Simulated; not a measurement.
# Mn3O8Cd2, PBE +U: a self-consistent calculation at fixed positions

Program: an electronic-structure code (development build), plane waves with its own PAW datasets. The cell is strained, with displaced atoms. It was generated, and needn't be a real material.

## Input

Lengths are in Å, energies in eV and positions fractional. Keys for the starting density, mixing and convergence are left out.

```yaml
crystal:
  lattice:
    - [0.220538, 6.031758, 0.095941]
    - [5.296403, -2.810719, -0.219239]
    - [1.795632, -0.014248, -4.740987]
  atoms:
    - { symbol: Mn, position: [0.260165, 0.98823, 0.012427] }
    - { symbol: Mn, position: [0.739469, 0.990298, 0.001378] }
    - { symbol: O, position: [0.092899, 0.17599, 0.105968] }
    - { symbol: O, position: [0.895623, 0.843077, 0.902045] }
    - { symbol: Mn, position: [0.985787, 0.976268, 0.518546] }
    - { symbol: O, position: [0.299484, 0.164626, 0.619869] }
    - { symbol: O, position: [0.132757, 0.817971, 0.423478] }
    - { symbol: O, position: [0.679685, 0.838079, 0.381042] }
    - { symbol: O, position: [0.868032, 0.200167, 0.61799] }
    - { symbol: Cd, position: [0.723419, 0.436214, 0.36177] }
    - { symbol: Cd, position: [0.273137, 0.563428, 0.639622] }
    - { symbol: O, position: [0.598715, 0.187699, 0.086101] }
    - { symbol: O, position: [0.407024, 0.824728, 0.923099] }
kpoints:
  mp_grid: { grid: [4, 4, 4], shift: [0.0, 0.5, 0.5] }
magnetization:
  spin_polarized: false
scf:
  occupations: { method: fermi_dirac, width: 0.0566 }
  lower_state_search: "off"
hamiltonian:
  pseudopotentials: { kind: paw }
  xc: pbe
  hubbard:
    projectors: all-electron-ortho-atomic
    sites: [{ species: Mn, l: d, u_eff: 6.56 }]
basis:
  ecutwfc: 420
```

## Result

- Free energy: -32720.4207 eV per cell, -2516.9554 eV per atom (its zero depends on the PAW datasets)
- Energy extrapolated to zero smearing: -32720.3782 eV per cell
- Valence electrons: 133
- k-points at the start of the run: 32
- Spin: not polarised

Electrons near each atom are the smooth valence density's integral over a sphere (radii in Å: Mn 1.40, O 0.95, Cd 1.40). The spheres may overlap, only waves up to 11 Å⁻¹ are summed, and the values aren't ionic charges.

| Atom | Electrons |
|---|---|
| Mn 1 | 15.82 |
| Mn 2 | 16.46 |
| O 3 | 5.66 |
| O 4 | 5.81 |
| Mn 5 | 16.30 |
| O 6 | 5.66 |
| O 7 | 5.79 |
| O 8 | 5.71 |
| O 9 | 5.73 |
| Cd 10 | 18.65 |
| Cd 11 | 18.67 |
| O 12 | 5.60 |
| O 13 | 5.71 |

Eigenvalues of the Hubbard occupation matrices (for one spin):

- Mn 1 3d: 0.15 0.23 0.37 0.91 0.95
- Mn 2 3d: 0.19 0.36 0.43 0.62 0.98
- Mn 5 3d: 0.13 0.28 0.33 0.88 0.98

Long-wave Fourier components of the smooth valence density, as its integral over the cell times exp(-iG·r), in electrons:

| h k l | d, Å | Re | Im |
|---|---|---|---|
| 1 0 0 | 5.348 | 9.08 | 1.20 |
| 0 1 0 | 4.983 | 26.4 | 2.67 |
| 1 -1 0 | 4.973 | 4.94 | 0.25 |
| 0 0 1 | 4.680 | -7.39 | 1.13 |
| 0 1 1 | 4.346 | 24.1 | -0.21 |
| 1 0 1 | 3.873 | 10.5 | 2.64 |
| 1 -1 -1 | 3.862 | 13.8 | 1.02 |
| 1 0 -1 | 3.252 | -34.2 | -2.45 |
| 1 -1 1 | 3.084 | -29.2 | 2.74 |
| 1 1 1 | 3.032 | -36.7 | -0.41 |
| 1 1 0 | 3.015 | 23.2 | 1.35 |
| 2 -1 0 | 3.008 | 17.4 | 1.72 |
| 0 1 -1 | 2.900 | 33.0 | -1.15 |
| 1 -2 -1 | 2.886 | -35.6 | 1.33 |

This state isn't known to be the ground state.
